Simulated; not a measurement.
# Ti4B2O8, r2SCAN: a self-consistent calculation at fixed positions

Program: an electronic-structure code (development build), plane waves with its own PAW datasets. The cell is a known structure type with other elements put in, at an estimated volume. It was generated, and needn't be a real material.

## Input

Lengths are in Å, energies in eV and positions fractional. Keys for the starting density, mixing and convergence are left out.

```yaml
crystal:
  lattice:
    - [0.0, 4.05799183, 4.05799183]
    - [4.05799183, 0.0, 4.05799183]
    - [4.05799183, 4.05799183, 0.0]
  atoms:
    - { symbol: Ti, position: [0.625, 0.625, 0.625] }
    - { symbol: Ti, position: [0.125, 0.625, 0.625] }
    - { symbol: Ti, position: [0.625, 0.625, 0.125] }
    - { symbol: Ti, position: [0.625, 0.125, 0.625] }
    - { symbol: B, position: [0.0, 0.0, 0.0] }
    - { symbol: B, position: [0.25, 0.25, 0.25] }
    - { symbol: O, position: [0.3689, 0.3689, 0.3689] }
    - { symbol: O, position: [0.3567, 0.8811, 0.8811] }
    - { symbol: O, position: [0.3689, 0.3689, 0.8933] }
    - { symbol: O, position: [0.8811, 0.3567, 0.8811] }
    - { symbol: O, position: [0.8933, 0.3689, 0.3689] }
    - { symbol: O, position: [0.8811, 0.8811, 0.8811] }
    - { symbol: O, position: [0.3689, 0.8933, 0.3689] }
    - { symbol: O, position: [0.8811, 0.8811, 0.3567] }
kpoints:
  mp_grid: { grid: [4, 4, 4], shift: [0.0, 0.0, 0.0] }
magnetization:
  spin_polarized: false
scf:
  occupations: { method: cold, width: 0.0384 }
  lower_state_search: "off"
hamiltonian:
  pseudopotentials: { kind: paw }
  xc: r2scan
basis:
  ecutwfc: 500
```

## Result

- Free energy: -14894.2227 eV per cell, -1063.8731 eV per atom (its zero depends on the PAW datasets)
- Energy extrapolated to zero smearing: -14894.2221 eV per cell
- Valence electrons: 102
- k-points at the start of the run: 8
- Spin: not polarised

Electrons near each atom are the smooth valence density's integral over a sphere (radii in Å: Ti 1.40, B 1.15, O 0.95). The spheres may overlap, only waves up to 11 Å⁻¹ are summed, and the values aren't ionic charges.

| Atom | Electrons |
|---|---|
| Ti 1 | 11.52 |
| Ti 2 | 11.52 |
| Ti 3 | 11.52 |
| Ti 4 | 11.52 |
| B 5 | 3.06 |
| B 6 | 3.06 |
| O 7 | 5.80 |
| O 8 | 5.80 |
| O 9 | 5.80 |
| O 10 | 5.80 |
| O 11 | 5.80 |
| O 12 | 5.80 |
| O 13 | 5.80 |
| O 14 | 5.80 |

Long-wave Fourier components of the smooth valence density, as its integral over the cell times exp(-iG·r), in electrons:

| h k l | d, Å | Re | Im |
|---|---|---|---|
| 0 0 1 | 4.686 | -9.69 | 9.69 |
| 0 1 0 | 4.686 | -9.69 | 9.69 |
| 1 0 0 | 4.686 | -9.69 | 9.69 |
| 1 1 1 | 4.686 | -9.69 | -9.69 |
| 0 1 -1 | 2.869 | 2.18 | 0.00 |
| 1 0 -1 | 2.869 | 2.18 | 0.00 |
| 1 1 2 | 2.869 | 2.18 | 0.00 |
| 1 2 1 | 2.869 | 2.18 | 0.00 |
| 1 -1 0 | 2.869 | 2.18 | 0.00 |
| 2 1 1 | 2.869 | 2.18 | 0.00 |
| 0 1 2 | 2.447 | 9.67 | 9.67 |
| 0 2 1 | 2.447 | 9.67 | 9.67 |
| 1 0 2 | 2.447 | 9.67 | 9.67 |
| 1 1 -1 | 2.447 | 9.67 | -9.67 |

This state isn't known to be the ground state.
